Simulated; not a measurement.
# Zn12Ca, PBE: a self-consistent calculation at fixed positions

Program: an electronic-structure code (development build), plane waves with its own PAW datasets. The cell is a known structure type with other elements put in, at an estimated volume. It was generated, and needn't be a real material.

## Input

Lengths are in Å, energies in eV and positions fractional. Keys for the starting density, mixing and convergence are left out.

```yaml
crystal:
  lattice:
    - [0.0, 0.0, 5.194859]
    - [4.446262, -4.446262, 2.59743]
    - [4.446262, 4.446262, -2.59743]
  atoms:
    - { symbol: Zn, position: [0.0, 0.353, 0.353] }
    - { symbol: Zn, position: [0.353, 0.647, 0.353] }
    - { symbol: Zn, position: [0.0, 0.647, 0.647] }
    - { symbol: Zn, position: [0.647, 0.353, 0.647] }
    - { symbol: Zn, position: [0.5, 0.793, 0.793] }
    - { symbol: Zn, position: [0.293, 0.207, 0.793] }
    - { symbol: Zn, position: [0.5, 0.207, 0.207] }
    - { symbol: Zn, position: [0.707, 0.793, 0.207] }
    - { symbol: Zn, position: [0.5, 0.0, 0.5] }
    - { symbol: Zn, position: [0.5, 0.5, 0.0] }
    - { symbol: Zn, position: [0.0, 0.0, 0.5] }
    - { symbol: Zn, position: [0.0, 0.5, 0.0] }
    - { symbol: Ca, position: [0.0, 0.0, 0.0] }
kpoints:
  mp_grid: { grid: [4, 3, 3], shift: [0.5, 0.5, 0.5] }
magnetization:
  spin_polarized: false
scf:
  occupations: { method: fermi_dirac }
  lower_state_search: "off"
hamiltonian:
  pseudopotentials: { kind: paw }
  xc: pbe
basis:
  ecutwfc: 420
```

## Result

- Free energy: -41647.0621 eV per cell, -3203.6202 eV per atom (its zero depends on the PAW datasets)
- Energy extrapolated to zero smearing: -41647.0032 eV per cell
- Valence electrons: 154
- k-points at the start of the run: 12
- Spin: not polarised

Electrons near each atom are the smooth valence density's integral over a sphere (radii in Å: Zn 1.40, Ca 1.40). The spheres may overlap, only waves up to 11 Å⁻¹ are summed, and the values aren't ionic charges.

| Atom | Electrons |
|---|---|
| Zn 1 | 11.20 |
| Zn 2 | 11.20 |
| Zn 3 | 11.20 |
| Zn 4 | 11.20 |
| Zn 5 | 11.37 |
| Zn 6 | 11.37 |
| Zn 7 | 11.37 |
| Zn 8 | 11.37 |
| Zn 9 | 11.47 |
| Zn 10 | 11.47 |
| Zn 11 | 11.47 |
| Zn 12 | 11.47 |
| Ca 13 | 8.52 |

Long-wave Fourier components of the smooth valence density, as its integral over the cell times exp(-iG·r), in electrons:

| h k l | d, Å | Re | Im |
|---|---|---|---|
| 0 0 1 | 6.288 | -6.19 | 0.00 |
| 0 1 0 | 6.288 | -6.19 | 0.00 |
| 1 0 0 | 4.486 | -10.1 | 0.00 |
| 1 0 -1 | 4.486 | -10.1 | 0.00 |
| 1 1 0 | 4.486 | -10.1 | 0.00 |
| 1 1 -1 | 4.486 | -10.1 | 0.00 |
| 0 1 -1 | 4.446 | -15.3 | 0.00 |
| 0 1 1 | 4.446 | -15.3 | 0.00 |
| 1 2 0 | 3.158 | 0.86 | 0.00 |
| 1 0 1 | 3.158 | 0.86 | 0.00 |
| 1 0 -2 | 3.158 | 0.86 | 0.00 |
| 1 1 1 | 3.158 | 0.87 | 0.00 |
| 1 1 -2 | 3.158 | 0.86 | 0.00 |
| 1 2 -1 | 3.158 | 0.86 | 0.00 |

This state isn't known to be the ground state.
